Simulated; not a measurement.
# Sb2Cd2Br2S4, a composed functional: a self-consistent calculation at fixed positions

Program: an electronic-structure code (development build), plane waves with its own PAW datasets. The cell is a slab in vacuum. It was generated, and needn't be a real material.

## Input

Lengths are in Å, energies in eV and positions fractional. Keys for the starting density, mixing and convergence are left out.

```yaml
crystal:
  lattice:
    - [3.850583, 0.0, 0.0]
    - [0.051222, -9.27092, 0.0]
    - [0.0, 0.0, 19.042104]
  atoms:
    - { symbol: Sb, position: [0.907791, 0.309101, 0.261827] }
    - { symbol: Sb, position: [0.323274, 0.687561, 0.210176] }
    - { symbol: Cd, position: [0.865514, 0.98123, 0.061537] }
    - { symbol: Cd, position: [0.878315, 0.49889, 0.076286] }
    - { symbol: Br, position: [0.879667, 0.922911, 0.30047] }
    - { symbol: Br, position: [0.38565, 0.091639, 0.164542] }
    - { symbol: S, position: [0.824308, 0.534418, 0.306841] }
    - { symbol: S, position: [0.399831, 0.429528, 0.15814] }
    - { symbol: S, position: [0.85864, 0.272052, 0.013855] }
    - { symbol: S, position: [0.853071, 0.723574, 0.131025] }
kpoints:
  mp_grid: { grid: [5, 2, 1], shift: [0.5, 0.0, 0.0] }
magnetization:
  spin_polarized: false
scf:
  occupations: { method: fermi_dirac }
  lower_state_search: "off"
hamiltonian:
  pseudopotentials: { kind: paw }
  xc: { exchange: { b88: 0.62, rpw86: 0.38 }, correlation: vwn5 }
basis:
  ecutwfc: 420
```

## Result

- Free energy: -39222.1960 eV per cell, -3922.2196 eV per atom (its zero depends on the PAW datasets)
- Energy extrapolated to zero smearing: -39222.0886 eV per cell
- Valence electrons: 108
- k-points at the start of the run: 6
- Spin: not polarised

Electrons near each atom are the smooth valence density's integral over a sphere (radii in Å: Sb 1.40, Cd 1.40, Br 1.40, S 1.32). The spheres may overlap, only waves up to 11 Å⁻¹ are summed, and the values aren't ionic charges.

| Atom | Electrons |
|---|---|
| Sb 1 | 12.95 |
| Sb 2 | 13.00 |
| Cd 3 | 18.52 |
| Cd 4 | 18.93 |
| Br 5 | 5.97 |
| Br 6 | 6.07 |
| S 7 | 5.33 |
| S 8 | 5.39 |
| S 9 | 5.10 |
| S 10 | 5.57 |

Long-wave Fourier components of the smooth valence density, as the integral over the cell of the density times exp(-iG·r), in electrons:

| h k l | d, Å | Re | Im |
|---|---|---|---|
| 0 0 1 | 19.042 | 50.6 | -73.1 |
| 0 0 2 | 9.521 | -11.1 | -43.1 |
| 0 1 0 | 9.271 | -11.4 | 0.14 |
| 0 1 1 | 8.335 | 1.24 | 11.1 |
| 0 1 -1 | 8.335 | -4.43 | -11.9 |
| 0 1 2 | 6.642 | 15.6 | 1.34 |
| 0 1 -2 | 6.642 | 4.05 | -7.92 |
| 0 0 3 | 6.347 | 2.93 | -12.0 |
| 0 1 3 | 5.237 | 10.2 | -14.1 |
| 0 1 -3 | 5.237 | 2.35 | -5.00 |
| 0 0 4 | 4.761 | 8.28 | -28.5 |
| 0 2 0 | 4.636 | 19.4 | 4.70 |
| 0 2 1 | 4.504 | 22.9 | -4.19 |
| 0 2 -1 | 4.504 | 19.6 | 4.86 |

This state isn't known to be the ground state.
